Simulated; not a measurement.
# Ti2P2F12, PBE +U: a self-consistent calculation at fixed positions

Program: an electronic-structure code (development build), plane waves with its own PAW datasets. The cell is a known structure type with other elements put in, at an estimated volume. It was generated, and needn't be a real material.

## Input

Lengths are in Å, energies in eV and positions fractional. Keys for the starting density, mixing and convergence are left out.

```yaml
crystal:
  lattice:
    - [4.97009274, 8.60844589, 0.0]
    - [-2.48504637, 4.30422294, 0.0]
    - [-2.48504637, 1.43473733, 4.40523367]
  atoms:
    - { symbol: Ti, position: [0.0, 0.0, 0.0], spin: 1.0 }
    - { symbol: Ti, position: [0.5, 0.0, 0.0], spin: 1.0 }
    - { symbol: P, position: [0.25, 0.0, 0.5] }
    - { symbol: P, position: [0.75, 0.0, 0.5] }
    - { symbol: F, position: [0.1195, 0.859, 0.76] }
    - { symbol: F, position: [0.6195, 0.859, 0.76] }
    - { symbol: F, position: [0.451, 0.479, 0.76] }
    - { symbol: F, position: [0.951, 0.479, 0.76] }
    - { symbol: F, position: [0.3095, 0.142, 0.76] }
    - { symbol: F, position: [0.8095, 0.142, 0.76] }
    - { symbol: F, position: [0.3805, 0.141, 0.24] }
    - { symbol: F, position: [0.8805, 0.141, 0.24] }
    - { symbol: F, position: [0.049, 0.521, 0.24] }
    - { symbol: F, position: [0.549, 0.521, 0.24] }
    - { symbol: F, position: [0.1905, 0.858, 0.24] }
    - { symbol: F, position: [0.6905, 0.858, 0.24] }
kpoints:
  mp_grid: { grid: [3, 5, 4], shift: [0.0, 0.5, 0.5] }
magnetization:
  spin_polarized: true
scf:
  occupations: { method: fermi_dirac, width: 0.0889 }
hamiltonian:
  pseudopotentials: { kind: paw }
  xc: pbe
  hubbard:
    projectors: all-electron-ortho-atomic
    sites: [{ species: Ti, l: d, u: 6.51, j: 0.4 }]
basis:
  ecutwfc: 420
```

## Result

- Free energy: -16208.7799 eV per cell, -1013.0487 eV per atom (its zero depends on the PAW datasets)
- Energy extrapolated to zero smearing: -16208.7799 eV per cell
- Valence electrons: 118
- k-points at the start of the run: 30 (the crystal's symmetry wasn't imposed)
- Spin: collinear
- Total spin moment of the cell: about 2.0 μB

Electrons near each atom are the smooth valence density's integral over a sphere (radii in Å: Ti 1.40, P 1.39, F 0.96). The spheres may overlap, only waves up to 11 Å⁻¹ are summed, and the values aren't ionic charges. The spin moments are the program's own, from other spheres that don't overlap.

| Atom | Electrons | Spin moment, μB |
|---|---|---|
| Ti 1 | 12.48 | 0.67 |
| Ti 2 | 12.48 | 0.67 |
| P 3 | 4.43 | 0.01 |
| P 4 | 4.43 | 0.01 |
| F 5 | 6.76 | 0.00 |
| F 6 | 6.77 | 0.00 |
| F 7 | 6.77 | 0.00 |
| F 8 | 6.77 | 0.00 |
| F 9 | 6.77 | 0.00 |
| F 10 | 6.77 | 0.00 |
| F 11 | 6.77 | 0.00 |
| F 12 | 6.76 | 0.00 |
| F 13 | 6.77 | 0.00 |
| F 14 | 6.77 | 0.00 |
| F 15 | 6.77 | 0.00 |
| F 16 | 6.77 | 0.00 |

Long-wave Fourier components of the smooth valence density, as its integral over the cell times exp(-iG·r), in electrons:

| h k l | d, Å | Re | Im |
|---|---|---|---|
| 1 0 -1 | 4.505 | -0.03 | 0.00 |
| 0 0 1 | 4.405 | 17.3 | 0.00 |
| 1 1 0 | 4.329 | 0.04 | 0.00 |
| 1 1 1 | 4.329 | -0.06 | 0.00 |
| 2 0 0 | 4.093 | 16.1 | 0.00 |
| 0 1 1 | 4.093 | 16.1 | 0.00 |
| 2 1 0 | 4.093 | 16.1 | 0.00 |
| 2 0 -1 | 3.607 | 26.5 | 0.00 |
| 0 1 0 | 3.607 | 26.5 | 0.00 |
| 2 1 1 | 3.607 | 26.6 | 0.00 |
| 1 0 1 | 3.458 | 0.05 | 0.00 |
| 1 -1 0 | 2.771 | 0.14 | 0.00 |
| 3 1 1 | 2.771 | -0.03 | 0.00 |
| 3 0 -1 | 2.728 | 0.02 | 0.00 |

This state isn't known to be the ground state.
